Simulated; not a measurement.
# Au, r2SCAN: a self-consistent calculation at fixed positions

Program: an electronic-structure code (development build), plane waves with its own PAW datasets. The system is an isolated atom, molecule or cluster in a periodic box.

## Input

Lengths are in Å, energies in eV and positions fractional. Keys for the starting density, mixing and convergence are left out.

```yaml
crystal:
  lattice:
    - [9.806305, 0.0, 0.0]
    - [0.0, 9.282379, 0.0]
    - [0.0, 0.0, 9.813706]
  atoms:
    - { symbol: Au, position: [0.5, 0.5, 0.5], spin: 1.0 }
kpoints:
  mp_grid: { grid: [1, 1, 1], shift: [0.0, 0.0, 0.0] }
magnetization:
  spin_polarized: true
scf:
  occupations: { method: fermi_dirac, width: 0.062 }
hamiltonian:
  pseudopotentials: { kind: paw }
  xc: r2scan
basis:
  ecutwfc: 500
```

## Result

- Free energy: -13160.0855 eV per cell, -13160.0855 eV per atom (its zero depends on the PAW datasets)
- Energy extrapolated to zero smearing: -13160.0855 eV per cell
- Valence electrons: 19
- k-points at the start of the run: 1
- Spin: collinear
- Total spin moment of the cell: about 1.0 μB

Electrons near each atom are the smooth valence density's integral over a sphere (radii in Å: Au 1.40). The spheres may overlap, only waves up to 11 Å⁻¹ are summed, and the values aren't ionic charges. The spin moments are the program's own, from other spheres that don't overlap.

| Atom | Electrons | Spin moment, μB |
|---|---|---|
| Au 1 | 17.59 | 1.00 |

Long-wave Fourier components of the smooth valence density, as its integral over the cell times exp(-iG·r), in electrons:

| h k l | d, Å | Re | Im |
|---|---|---|---|
| 0 0 1 | 9.814 | -18.1 | 0.00 |
| 1 0 0 | 9.806 | -18.1 | 0.00 |
| 0 1 0 | 9.282 | -18.0 | 0.00 |
| 1 0 1 | 6.937 | 17.2 | 0.00 |
| 1 0 -1 | 6.937 | 17.2 | 0.00 |
| 0 1 1 | 6.744 | 17.1 | 0.00 |
| 0 1 -1 | 6.744 | 17.1 | 0.00 |
| 1 1 0 | 6.741 | 17.1 | 0.00 |
| 1 -1 0 | 6.741 | 17.1 | 0.00 |
| 1 1 1 | 5.557 | -16.3 | 0.00 |
| 1 1 -1 | 5.557 | -16.3 | 0.00 |
| 1 -1 1 | 5.557 | -16.3 | 0.00 |
| 1 -1 -1 | 5.557 | -16.3 | 0.00 |
| 0 0 2 | 4.907 | 15.7 | 0.00 |

This state isn't known to be the ground state.
